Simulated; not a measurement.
# Ti2O2Br2Cl, PBE: a self-consistent calculation at fixed positions

Program: an electronic-structure code (development build), plane waves with its own PAW datasets. The cell is a crystal's, with a point defect. It was generated, and needn't be a real material.

## Input

Lengths are in Å, energies in eV and positions fractional. Keys for the starting density, mixing and convergence are left out.

```yaml
crystal:
  lattice:
    - [3.939031, 0.043014, -0.062778]
    - [0.039607, 3.691463, 0.045596]
    - [-0.141387, 0.111526, 9.175787]
  atoms:
    - { symbol: Ti, position: [0.235823, 0.773377, 0.124292] }
    - { symbol: Ti, position: [0.716005, 0.240357, 0.902483] }
    - { symbol: O, position: [0.221345, 0.261476, 0.939753] }
    - { symbol: O, position: [0.771832, 0.734967, 0.064946] }
    - { symbol: Br, position: [0.284296, 0.21816, 0.349402] }
    - { symbol: Br, position: [0.806063, 0.790996, 0.674525] }
    - { symbol: Cl, position: [0.760452, 0.7731, 0.401469] }
kpoints:
  mp_grid: { grid: [5, 5, 2], shift: [0.5, 0.5, 0.5] }
magnetization:
  spin_polarized: false
scf:
  occupations: { method: fermi_dirac }
  lower_state_search: "off"
hamiltonian:
  pseudopotentials: { kind: paw }
  xc: pbe
basis:
  ecutwfc: 420
```

## Result

- Free energy: -12783.6710 eV per cell, -1826.2387 eV per atom (its zero depends on the PAW datasets)
- Energy extrapolated to zero smearing: -12783.5572 eV per cell
- Valence electrons: 57
- k-points at the start of the run: 25
- Spin: not polarised

Electrons near each atom are the smooth valence density's integral over a sphere (radii in Å: Ti 1.40, O 0.95, Br 1.40, Cl 1.28). The spheres may overlap, only waves up to 11 Å⁻¹ are summed, and the values aren't ionic charges.

| Atom | Electrons |
|---|---|
| Ti 1 | 10.83 |
| Ti 2 | 10.83 |
| O 3 | 5.64 |
| O 4 | 5.65 |
| Br 5 | 6.08 |
| Br 6 | 6.06 |
| Cl 7 | 6.26 |

Long-wave Fourier components of the smooth valence density, as its integral over the cell times exp(-iG·r), in electrons:

| h k l | d, Å | Re | Im |
|---|---|---|---|
| 0 0 1 | 9.170 | 15.8 | -4.84 |
| 0 0 2 | 4.585 | 8.00 | 4.79 |
| 1 0 0 | 3.937 | 1.49 | 4.41 |
| 0 1 0 | 3.690 | 3.27 | 4.35 |
| 1 0 -1 | 3.660 | 10.5 | -2.53 |
| 1 0 1 | 3.577 | -9.80 | -2.08 |
| 0 1 1 | 3.453 | 9.43 | -4.42 |
| 0 1 -1 | 3.394 | -10.9 | -3.23 |
| 0 0 3 | 3.057 | 3.22 | -3.06 |
| 1 0 -2 | 3.035 | 6.31 | 5.74 |
| 1 0 2 | 2.941 | -5.92 | -0.41 |
| 0 1 2 | 2.910 | 20.3 | -2.31 |
| 0 1 -2 | 2.840 | -21.4 | -1.95 |
| 1 1 0 | 2.723 | -2.41 | 3.13 |

This state isn't known to be the ground state.
